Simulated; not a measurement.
# Hg2Cd2S2, r2SCAN: a self-consistent calculation at fixed positions

Program: an electronic-structure code (development build), plane waves with its own PAW datasets. The cell is a known structure type with other elements put in, then strained and with its atoms displaced. It was generated, and needn't be a real material.

## Input

Lengths are in Å, energies in eV and positions fractional. Keys for the starting density, mixing and convergence are left out.

```yaml
crystal:
  lattice:
    - [6.045993, 0.000342, 0.002546]
    - [0.000234, 4.148053, -0.001717]
    - [-0.19286, -0.003516, 8.457545]
  atoms:
    - { symbol: Hg, position: [0.044075, 0.254788, 0.20447] }
    - { symbol: Hg, position: [0.951873, 0.749575, 0.799142] }
    - { symbol: Cd, position: [0.736602, 0.244231, 0.028456] }
    - { symbol: Cd, position: [0.263046, 0.757945, 0.978313] }
    - { symbol: S, position: [0.35952, 0.258874, 0.363745] }
    - { symbol: S, position: [0.641204, 0.755355, 0.638076] }
kpoints:
  mp_grid: { grid: [3, 4, 2], shift: [0.0, 0.0, 0.5] }
magnetization:
  spin_polarized: false
scf:
  occupations: { method: gaussian, width: 0.0877 }
  lower_state_search: "off"
hamiltonian:
  pseudopotentials: { kind: paw }
  xc: r2scan
basis:
  ecutwfc: 500
```

## Result

- Free energy: -45999.5903 eV per cell, -7666.5984 eV per atom (its zero depends on the PAW datasets)
- Energy extrapolated to zero smearing: -45999.5815 eV per cell
- Valence electrons: 92
- k-points at the start of the run: 12
- Spin: not polarised

Electrons near each atom are the smooth valence density's integral over a sphere (radii in Å: Hg 1.40, Cd 1.40, S 1.32). The spheres may overlap, only waves up to 11 Å⁻¹ are summed, and the values aren't ionic charges.

| Atom | Electrons |
|---|---|
| Hg 1 | 18.80 |
| Hg 2 | 18.79 |
| Cd 3 | 18.78 |
| Cd 4 | 18.75 |
| S 5 | 5.10 |
| S 6 | 5.11 |

Long-wave Fourier components of the smooth valence density, as its integral over the cell times exp(-iG·r), in electrons:

| h k l | d, Å | Re | Im |
|---|---|---|---|
| 0 0 1 | 8.458 | 40.8 | -0.87 |
| 1 0 0 | 6.045 | 24.4 | 0.44 |
| 1 0 -1 | 4.971 | 19.4 | 0.29 |
| 1 0 1 | 4.866 | 1.37 | -0.04 |
| 0 0 2 | 4.229 | 3.50 | -0.70 |
| 0 1 0 | 4.148 | 0.79 | 0.00 |
| 0 1 -1 | 3.725 | 39.0 | -0.19 |
| 0 1 1 | 3.723 | -36.6 | 1.06 |
| 1 0 -2 | 3.502 | -33.1 | -1.16 |
| 1 0 2 | 3.429 | -13.5 | -0.10 |
| 1 1 0 | 3.420 | 15.8 | 0.07 |
| 1 -1 0 | 3.420 | -16.8 | 0.17 |
| 1 1 -1 | 3.186 | 48.5 | 0.64 |
| 1 -1 -1 | 3.184 | -49.6 | -1.64 |

This state isn't known to be the ground state.
